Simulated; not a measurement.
# Ga4Ca4Sn4, r2SCAN with spin-orbit coupling: a self-consistent calculation at fixed positions

Program: an electronic-structure code (development build), plane waves with its own PAW datasets. The cell is a known structure type with other elements put in, at an estimated volume. It was generated, and needn't be a real material.

## Input

Lengths are in Å, energies in eV and positions fractional. Keys for the starting density, mixing and convergence are left out.

```yaml
crystal:
  lattice:
    - [4.40619, 0.0, 0.0]
    - [-2.203095, 3.815875, 0.0]
    - [0.0, 0.0, 18.066155]
  atoms:
    - { symbol: Ga, position: [0.3333, 0.6667, 0.1617] }
    - { symbol: Ga, position: [0.6666, 0.3333, 0.6617] }
    - { symbol: Ga, position: [0.3333, 0.6667, 0.3383] }
    - { symbol: Ga, position: [0.6667, 0.3334, 0.8383] }
    - { symbol: Ca, position: [0.0, 0.0, 0.0] }
    - { symbol: Ca, position: [0.0, 0.0, 0.5] }
    - { symbol: Sn, position: [0.3333, 0.6667, 0.6162] }
    - { symbol: Sn, position: [0.6666, 0.3333, 0.1162] }
    - { symbol: Sn, position: [0.3333, 0.6667, 0.8838] }
    - { symbol: Sn, position: [0.6667, 0.3334, 0.3838] }
    - { symbol: Ca, position: [0.0, 0.0, 0.25] }
    - { symbol: Ca, position: [0.0, 0.0, 0.75] }
kpoints:
  mp_grid: { grid: [5, 5, 1], shift: [0.0, 0.0, 0.5] }
magnetization:
  noncollinear: true
  spin_orbit: true
scf:
  occupations: { method: fermi_dirac }
hamiltonian:
  pseudopotentials: { kind: paw_fr }
  xc: r2scan
basis:
  ecutwfc: 500
```

## Result

- Free energy: -46556.2086 eV per cell, -3879.6841 eV per atom (its zero depends on the PAW datasets)
- Energy extrapolated to zero smearing: -46556.1731 eV per cell
- Valence electrons: 148
- k-points at the start of the run: 9
- Spin: spinor wavefunctions, with every site's spin moment under 0.01 μB

Electrons near each atom are the smooth valence density's integral over a sphere (radii in Å: Ga 1.40, Ca 1.40, Sn 1.40). The spheres may overlap, only waves up to 11 Å⁻¹ are summed, and the values aren't ionic charges.

| Atom | Electrons |
|---|---|
| Ga 1 | 12.16 |
| Ga 2 | 12.16 |
| Ga 3 | 12.16 |
| Ga 4 | 12.16 |
| Ca 5 | 8.33 |
| Ca 6 | 8.33 |
| Sn 7 | 12.42 |
| Sn 8 | 12.42 |
| Sn 9 | 12.42 |
| Sn 10 | 12.42 |
| Ca 11 | 8.48 |
| Ca 12 | 8.48 |

Long-wave Fourier components of the smooth valence density, as its integral over the cell times exp(-iG·r), in electrons:

| h k l | d, Å | Re | Im |
|---|---|---|---|
| 0 0 2 | 9.033 | -16.4 | 0.00 |
| 0 0 4 | 4.516 | -38.7 | 0.00 |
| 0 1 0 | 3.816 | -13.7 | 0.01 |
| 1 0 0 | 3.816 | -13.7 | -0.01 |
| 1 -1 0 | 3.816 | -13.7 | -0.01 |
| 0 1 1 | 3.733 | 7.51 | 0.00 |
| 0 1 -1 | 3.733 | -7.51 | 0.00 |
| 1 0 1 | 3.733 | -7.51 | 0.00 |
| 1 0 -1 | 3.733 | 7.51 | 0.00 |
| 1 -1 1 | 3.733 | 7.51 | 0.00 |
| 1 -1 -1 | 3.733 | -7.51 | 0.00 |
| 0 1 2 | 3.515 | 6.60 | -0.01 |
| 0 1 -2 | 3.515 | 6.61 | 0.01 |
| 1 0 2 | 3.515 | 6.60 | 0.01 |

This state isn't known to be the ground state.
